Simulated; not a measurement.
# Mg2Zn2Ag4, a composed functional: a self-consistent calculation at fixed positions

Program: an electronic-structure code (development build), plane waves with its own PAW datasets. The cell is strained, with displaced atoms. It was generated, and needn't be a real material.

## Input

Lengths are in Å, energies in eV and positions fractional. Keys for the starting density, mixing and convergence are left out.

```yaml
crystal:
  lattice:
    - [-6.344487, 3.187105, 3.148495]
    - [3.132817, -0.056724, 3.126365]
    - [3.111171, 3.100037, -0.035078]
  atoms:
    - { symbol: Mg, position: [0.002347, 0.9984, 0.015558] }
    - { symbol: Mg, position: [0.496093, 0.49684, 0.491886] }
    - { symbol: Zn, position: [0.256992, 0.772084, 0.739318] }
    - { symbol: Zn, position: [0.747805, 0.267763, 0.256507] }
    - { symbol: Ag, position: [0.126277, 0.357293, 0.391287] }
    - { symbol: Ag, position: [0.614018, 0.877238, 0.866163] }
    - { symbol: Ag, position: [0.367686, 0.138901, 0.1069] }
    - { symbol: Ag, position: [0.883354, 0.623757, 0.650062] }
kpoints:
  mp_grid: { grid: [3, 5, 5], shift: [0.0, 0.5, 0.5] }
magnetization:
  spin_polarized: false
scf:
  occupations: { method: fermi_dirac, width: 0.0107 }
  lower_state_search: "off"
hamiltonian:
  pseudopotentials: { kind: paw }
  xc: { exchange: { slater: 0.14, rpbe: 0.86 }, correlation: pbesol }
basis:
  ecutwfc: 420
```

## Result

- Free energy: -40797.3700 eV per cell, -5099.6712 eV per atom (its zero depends on the PAW datasets)
- Energy extrapolated to zero smearing: -40797.3693 eV per cell
- Valence electrons: 120
- k-points at the start of the run: 38
- Spin: not polarised

Electrons near each atom are the smooth valence density's integral over a sphere (radii in Å: Mg 1.40, Zn 1.40, Ag 1.40). The spheres may overlap, only waves up to 11 Å⁻¹ are summed, and the values aren't ionic charges.

| Atom | Electrons |
|---|---|
| Mg 1 | 9.26 |
| Mg 2 | 9.26 |
| Zn 3 | 11.46 |
| Zn 4 | 11.36 |
| Ag 5 | 18.23 |
| Ag 6 | 18.23 |
| Ag 7 | 18.26 |
| Ag 8 | 18.21 |

Long-wave Fourier components of the smooth valence density, as its integral over the cell times exp(-iG·r), in electrons:

| h k l | d, Å | Re | Im |
|---|---|---|---|
| 1 0 0 | 7.299 | -0.35 | -2.57 |
| 0 1 0 | 3.800 | 0.59 | -2.28 |
| 0 0 1 | 3.776 | 0.21 | 3.21 |
| 1 -1 -1 | 3.755 | 0.08 | 0.68 |
| 1 -1 0 | 3.660 | -1.52 | -2.20 |
| 2 0 0 | 3.650 | -1.22 | 0.71 |
| 1 0 -1 | 3.626 | -4.14 | 1.00 |
| 0 1 1 | 3.572 | -5.51 | 2.08 |
| 2 -1 -1 | 3.146 | -20.4 | -0.70 |
| 1 1 0 | 3.140 | -20.4 | -3.08 |
| 1 0 1 | 3.135 | -19.8 | 0.16 |
| 2 -1 0 | 2.916 | 0.74 | -5.46 |
| 2 0 -1 | 2.893 | 2.43 | 1.08 |
| 1 1 1 | 2.847 | -1.70 | -4.44 |

This state isn't known to be the ground state.
